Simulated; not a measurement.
# Ba3Cd2Sb4, a composed functional: a self-consistent calculation at fixed positions

Program: an electronic-structure code (development build), plane waves with its own PAW datasets. The cell is a known structure type with other elements put in, at an estimated volume, with no exact symmetry. It was generated, and needn't be a real material.

## Input

Lengths are in Å, energies in eV and positions fractional. Keys for the starting density, mixing and convergence are left out.

```yaml
crystal:
  lattice:
    - [0.071337, 4.8625666, -0.00834391]
    - [8.79381, -2.30058879, 0.0831345]
    - [2.8132725, 0.05476781, -7.03127549]
  atoms:
    - { symbol: Ba, position: [0.132891, 0.275892, 0.415493] }
    - { symbol: Ba, position: [0.849852, 0.717913, 0.590357] }
    - { symbol: Ba, position: [0.990891, 0.996614, 0.993408] }
    - { symbol: Cd, position: [0.322254, 0.671788, 0.962206] }
    - { symbol: Cd, position: [0.664002, 0.335718, 0.029935] }
    - { symbol: Sb, position: [0.225053, 0.422172, 0.806005] }
    - { symbol: Sb, position: [0.779838, 0.587937, 0.177982] }
    - { symbol: Sb, position: [0.521349, 0.995696, 0.681559] }
    - { symbol: Sb, position: [0.526233, 0.999984, 0.323223] }
kpoints:
  mp_grid: { grid: [4, 3, 3], shift: [0.0, 0.5, 0.0] }
magnetization:
  spin_polarized: false
scf:
  occupations: { method: cold, width: 0.0106 }
  lower_state_search: "off"
hamiltonian:
  pseudopotentials: { kind: paw }
  xc: { exchange: r2scan, correlation: pbe }
basis:
  ecutwfc: 500
```

## Result

- Free energy: -60430.8293 eV per cell, -6714.5366 eV per atom (its zero depends on the PAW datasets)
- Energy extrapolated to zero smearing: -60430.8293 eV per cell
- Valence electrons: 130
- k-points at the start of the run: 19
- Spin: not polarised

Electrons near each atom are the smooth valence density's integral over a sphere (radii in Å: Ba 1.40, Cd 1.40, Sb 1.40). The spheres may overlap, only waves up to 11 Å⁻¹ are summed, and the values aren't ionic charges.

| Atom | Electrons |
|---|---|
| Ba 1 | 7.35 |
| Ba 2 | 7.36 |
| Ba 3 | 7.39 |
| Cd 4 | 18.76 |
| Cd 5 | 18.73 |
| Sb 6 | 13.22 |
| Sb 7 | 13.22 |
| Sb 8 | 13.27 |
| Sb 9 | 13.23 |

Long-wave Fourier components of the smooth valence density, as its integral over the cell times exp(-iG·r), in electrons:

| h k l | d, Å | Re | Im |
|---|---|---|---|
| 0 1 0 | 8.225 | -9.57 | 1.71 |
| 0 0 1 | 7.056 | 29.3 | 2.17 |
| 0 1 1 | 6.688 | -30.7 | 0.50 |
| 1 0 0 | 4.695 | -21.5 | 3.58 |
| 1 -1 0 | 4.629 | -18.9 | 3.28 |
| 0 1 -1 | 4.594 | -24.6 | 1.92 |
| 0 2 1 | 4.296 | -18.0 | 0.99 |
| 1 0 1 | 4.118 | 17.9 | -1.32 |
| 0 2 0 | 4.112 | 12.3 | 0.49 |
| 1 -1 -1 | 4.058 | 16.1 | -3.17 |
| 0 1 2 | 3.777 | -5.45 | 1.36 |
| 1 0 -1 | 3.729 | -25.3 | -0.40 |
| 1 -1 1 | 3.707 | -24.3 | -4.24 |
| 1 1 0 | 3.685 | -6.94 | 3.82 |

This state isn't known to be the ground state.
